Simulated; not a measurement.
# Au4Na2, PBE: a self-consistent calculation at fixed positions

Program: an electronic-structure code (development build), plane waves with its own PAW datasets. The cell is a slab in vacuum. It was generated, and needn't be a real material.

## Input

Lengths are in Å, energies in eV and positions fractional. Keys for the starting density, mixing and convergence are left out.

```yaml
crystal:
  lattice:
    - [5.253923, 0.0, 0.0]
    - [2.578477, 4.682415, 0.0]
    - [0.0, 0.0, 12.45582]
  atoms:
    - { symbol: Au, position: [0.768404, 0.76346, 0.286587] }
    - { symbol: Au, position: [0.77365, 0.300013, 0.275362] }
    - { symbol: Au, position: [0.296563, 0.842105, 0.289832] }
    - { symbol: Au, position: [0.632102, 0.588836, 0.113257] }
    - { symbol: Na, position: [0.315848, 0.288845, 0.157653] }
    - { symbol: Na, position: [0.895547, 0.989156, 0.060592] }
kpoints:
  mp_grid: { grid: [4, 4, 1], shift: [0.0, 0.5, 0.0] }
magnetization:
  spin_polarized: false
scf:
  occupations: { method: fermi_dirac }
  lower_state_search: "off"
hamiltonian:
  pseudopotentials: { kind: paw }
  xc: pbe
basis:
  ecutwfc: 420
```

## Result

- Free energy: -55567.9723 eV per cell, -9261.3287 eV per atom (its zero depends on the PAW datasets)
- Energy extrapolated to zero smearing: -55567.9562 eV per cell
- Valence electrons: 94
- k-points at the start of the run: 8
- Spin: not polarised

Electrons near each atom are the smooth valence density's integral over a sphere (radii in Å: Au 1.40, Na 1.40). The spheres may overlap, only waves up to 11 Å⁻¹ are summed, and the values aren't ionic charges.

| Atom | Electrons |
|---|---|
| Au 1 | 18.17 |
| Au 2 | 18.08 |
| Au 3 | 18.08 |
| Au 4 | 18.05 |
| Na 5 | 8.35 |
| Na 6 | 8.25 |

Long-wave Fourier components of the smooth valence density, as its integral over the cell times exp(-iG·r), in electrons:

| h k l | d, Å | Re | Im |
|---|---|---|---|
| 0 0 1 | 12.456 | 15.1 | -76.6 |
| 0 0 2 | 6.228 | -40.7 | -8.99 |
| 0 1 0 | 4.682 | -2.47 | 14.9 |
| 1 0 0 | 4.602 | -7.84 | 24.7 |
| 1 1 0 | 4.562 | 11.0 | -20.9 |
| 0 1 1 | 4.383 | 6.46 | 0.69 |
| 0 1 -1 | 4.383 | -17.3 | -4.07 |
| 1 0 1 | 4.317 | 14.7 | 13.9 |
| 1 0 -1 | 4.317 | -21.7 | -0.42 |
| 1 1 1 | 4.284 | -15.6 | -8.04 |
| 1 1 -1 | 4.284 | 21.3 | 6.21 |
| 0 0 3 | 4.152 | 13.8 | 14.5 |
| 0 1 2 | 3.743 | -5.95 | 5.26 |
| 0 1 -2 | 3.743 | 6.70 | -16.7 |

This state isn't known to be the ground state.
